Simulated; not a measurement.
# Fe2Ge2Pr, PBE: a self-consistent calculation at fixed positions

Program: an electronic-structure code (development build), plane waves with its own PAW datasets. The cell matches entry 1541198 of the Crystallography Open Database, at 1.011 times its volume per atom.

## Input

Lengths are in Å, energies in eV and positions fractional. Keys for the starting density, mixing and convergence are left out.

```yaml
crystal:
  lattice:
    - [0.0, 4.083858, 0.0]
    - [4.083858, 0.0, 0.0]
    - [2.041929, 2.041929, -5.256625]
  atoms:
    - { symbol: Fe, position: [0.75, 0.25, 0.5] }
    - { symbol: Fe, position: [0.25, 0.75, 0.5] }
    - { symbol: Ge, position: [0.372, 0.372, 0.256] }
    - { symbol: Ge, position: [0.628, 0.628, 0.744] }
    - { symbol: Pr, position: [0.0, 0.0, 0.0] }
kpoints:
  mp_grid: { grid: [5, 5, 4], shift: [0.0, 0.0, 0.0] }
magnetization:
  spin_polarized: false
scf:
  occupations: { method: fermi_dirac, width: 0.0949 }
  lower_state_search: "off"
hamiltonian:
  pseudopotentials: { kind: paw }
  xc: pbe
basis:
  ecutwfc: 420
```

## Result

- Free energy: -24487.1017 eV per cell, -4897.4203 eV per atom (its zero depends on the PAW datasets)
- Energy extrapolated to zero smearing: -24486.8653 eV per cell
- Valence electrons: 73
- k-points at the start of the run: 33
- Spin: not polarised

Electrons near each atom are the smooth valence density's integral over a sphere (radii in Å: Fe 1.40, Ge 1.40, Pr 1.40). The spheres may overlap, only waves up to 11 Å⁻¹ are summed, and the values aren't ionic charges.

| Atom | Electrons |
|---|---|
| Fe 1 | 15.77 |
| Fe 2 | 15.77 |
| Ge 3 | 13.29 |
| Ge 4 | 13.29 |
| Pr 5 | 10.45 |

Long-wave Fourier components of the smooth valence density, as its integral over the cell times exp(-iG·r), in electrons:

| h k l | d, Å | Re | Im |
|---|---|---|---|
| 0 0 1 | 5.257 | -19.9 | 0.00 |
| 0 1 0 | 3.807 | -7.69 | 0.00 |
| 0 1 1 | 3.807 | -7.69 | 0.00 |
| 1 0 0 | 3.807 | -7.69 | 0.00 |
| 1 0 1 | 3.807 | -7.69 | 0.00 |
| 1 1 1 | 2.888 | 1.74 | 0.00 |
| 1 -1 0 | 2.888 | 1.74 | 0.00 |
| 0 1 2 | 2.659 | 18.0 | 0.00 |
| 0 1 -1 | 2.659 | 18.0 | 0.00 |
| 1 0 2 | 2.659 | 18.0 | 0.00 |
| 1 0 -1 | 2.659 | 18.0 | 0.00 |
| 0 0 2 | 2.628 | 7.55 | 0.00 |
| 1 1 0 | 2.531 | 24.0 | 0.00 |
| 1 1 2 | 2.531 | 24.0 | 0.00 |

This state isn't known to be the ground state.
